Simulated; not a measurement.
# Ba2Ru2F8, r2SCAN: a self-consistent calculation at fixed positions

Program: an electronic-structure code (development build), plane waves with its own PAW datasets. The cell is a known structure type with other elements put in, at an estimated volume. It was generated, and needn't be a real material.

## Input

Lengths are in Å, energies in eV and positions fractional. Keys for the starting density, mixing and convergence are left out.

```yaml
crystal:
  lattice:
    - [4.317225, 0.0, 0.0]
    - [2.158612, -7.502295, 0.0]
    - [0.0, 0.0, -6.00458]
  atoms:
    - { symbol: Ba, position: [0.14761, 0.70478, 0.03588] }
    - { symbol: Ba, position: [0.85239, 0.29522, 0.53588] }
    - { symbol: Ru, position: [0.58712, 0.82576, 0.49636] }
    - { symbol: Ru, position: [0.41288, 0.17424, 0.99636] }
    - { symbol: F, position: [0.3004, 0.3992, 0.7967] }
    - { symbol: F, position: [0.6996, 0.6008, 0.2967] }
    - { symbol: F, position: [0.3332, 0.3336, 0.2717] }
    - { symbol: F, position: [0.6668, 0.6664, 0.7717] }
    - { symbol: F, position: [0.5284, 0.9432, 0.1755] }
    - { symbol: F, position: [0.4716, 0.0568, 0.6755] }
    - { symbol: F, position: [0.9204, 0.1592, 0.9898] }
    - { symbol: F, position: [0.0796, 0.8408, 0.4898] }
kpoints:
  mp_grid: { grid: [4, 3, 3], shift: [0.5, 0.0, 0.5] }
magnetization:
  spin_polarized: false
scf:
  occupations: { method: fermi_dirac, width: 0.0107 }
  lower_state_search: "off"
hamiltonian:
  pseudopotentials: { kind: paw }
  xc: r2scan
basis:
  ecutwfc: 500
```

## Result

- Free energy: -30197.9504 eV per cell, -2516.4959 eV per atom (its zero depends on the PAW datasets)
- Energy extrapolated to zero smearing: -30197.9504 eV per cell
- Valence electrons: 108
- k-points at the start of the run: 12
- Spin: not polarised

Electrons near each atom are the smooth valence density's integral over a sphere (radii in Å: Ba 1.40, Ru 1.40, F 0.96). The spheres may overlap, only waves up to 11 Å⁻¹ are summed, and the values aren't ionic charges.

| Atom | Electrons |
|---|---|
| Ba 1 | 7.29 |
| Ba 2 | 7.29 |
| Ru 3 | 15.11 |
| Ru 4 | 15.11 |
| F 5 | 6.75 |
| F 6 | 6.75 |
| F 7 | 6.75 |
| F 8 | 6.75 |
| F 9 | 6.76 |
| F 10 | 6.76 |
| F 11 | 6.72 |
| F 12 | 6.72 |

Long-wave Fourier components of the smooth valence density, as its integral over the cell times exp(-iG·r), in electrons:

| h k l | d, Å | Re | Im |
|---|---|---|---|
| 0 1 0 | 7.502 | 11.0 | 0.00 |
| 0 1 1 | 4.688 | 4.08 | -20.7 |
| 0 1 -1 | 4.688 | -4.08 | -20.7 |
| 1 0 0 | 4.149 | -25.5 | 0.00 |
| 1 1 0 | 4.149 | -25.5 | 0.00 |
| 0 2 0 | 3.751 | -19.5 | 0.00 |
| 1 0 1 | 3.413 | 0.83 | -13.0 |
| 1 0 -1 | 3.413 | -0.83 | -13.0 |
| 1 1 1 | 3.413 | -0.83 | 13.0 |
| 1 1 -1 | 3.413 | 0.83 | 13.0 |
| 1 2 0 | 3.268 | 5.92 | 0.00 |
| 1 -1 0 | 3.268 | 5.92 | 0.00 |
| 0 2 1 | 3.181 | 6.18 | -25.6 |
| 0 2 -1 | 3.181 | -6.18 | -25.6 |

This state isn't known to be the ground state.
